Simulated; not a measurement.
# B2Al2Cu2, r2SCAN: a self-consistent calculation at fixed positions

Program: an electronic-structure code (development build), plane waves with its own PAW datasets. The cell is a known structure type with other elements put in, at an estimated volume. It was generated, and needn't be a real material.

## Input

Lengths are in Å, energies in eV and positions fractional. Keys for the starting density, mixing and convergence are left out.

```yaml
crystal:
  lattice:
    - [3.525556, 0.0, 0.0]
    - [-1.762778, 3.053222, 0.0]
    - [0.0, 0.0, 6.116422]
  atoms:
    - { symbol: B, position: [0.3333, 0.6667, 0.75] }
    - { symbol: B, position: [0.6666, 0.3333, 0.25] }
    - { symbol: Al, position: [0.0, 0.0, 0.0] }
    - { symbol: Al, position: [0.0, 0.0, 0.5] }
    - { symbol: Cu, position: [0.3333, 0.6667, 0.25] }
    - { symbol: Cu, position: [0.6666, 0.3333, 0.75] }
kpoints:
  mp_grid: { grid: [6, 6, 3], shift: [0.0, 0.0, 0.5] }
magnetization:
  spin_polarized: false
scf:
  occupations: { method: fermi_dirac }
  lower_state_search: "off"
hamiltonian:
  pseudopotentials: { kind: paw }
  xc: r2scan
basis:
  ecutwfc: 500
```

## Result

- Free energy: -14654.3814 eV per cell, -2442.3969 eV per atom (its zero depends on the PAW datasets)
- Energy extrapolated to zero smearing: -14654.3316 eV per cell
- Valence electrons: 50
- k-points at the start of the run: 26
- Spin: not polarised

Electrons near each atom are the smooth valence density's integral over a sphere (radii in Å: B 1.15, Al 1.40, Cu 1.40). The spheres may overlap, only waves up to 11 Å⁻¹ are summed, and the values aren't ionic charges.

| Atom | Electrons |
|---|---|
| B 1 | 2.88 |
| B 2 | 2.88 |
| Al 3 | 2.30 |
| Al 4 | 2.30 |
| Cu 5 | 19.46 |
| Cu 6 | 19.46 |

Long-wave Fourier components of the smooth valence density, as its integral over the cell times exp(-iG·r), in electrons:

| h k l | d, Å | Re | Im |
|---|---|---|---|
| 0 0 2 | 3.058 | -31.3 | 0.00 |
| 0 1 0 | 3.053 | -15.1 | 0.00 |
| 1 0 0 | 3.053 | -15.1 | -0.01 |
| 1 -1 0 | 3.053 | -15.1 | -0.01 |
| 0 1 1 | 2.732 | 22.1 | 0.00 |
| 0 1 -1 | 2.732 | -22.1 | 0.00 |
| 1 0 1 | 2.732 | -22.1 | -0.01 |
| 1 0 -1 | 2.732 | 22.1 | 0.01 |
| 1 -1 1 | 2.732 | 22.1 | 0.01 |
| 1 -1 -1 | 2.732 | -22.1 | -0.01 |
| 0 1 2 | 2.161 | 12.4 | 0.00 |
| 0 1 -2 | 2.161 | 12.4 | 0.00 |
| 1 0 2 | 2.161 | 12.4 | 0.00 |
| 1 0 -2 | 2.161 | 12.4 | 0.00 |

This state isn't known to be the ground state.
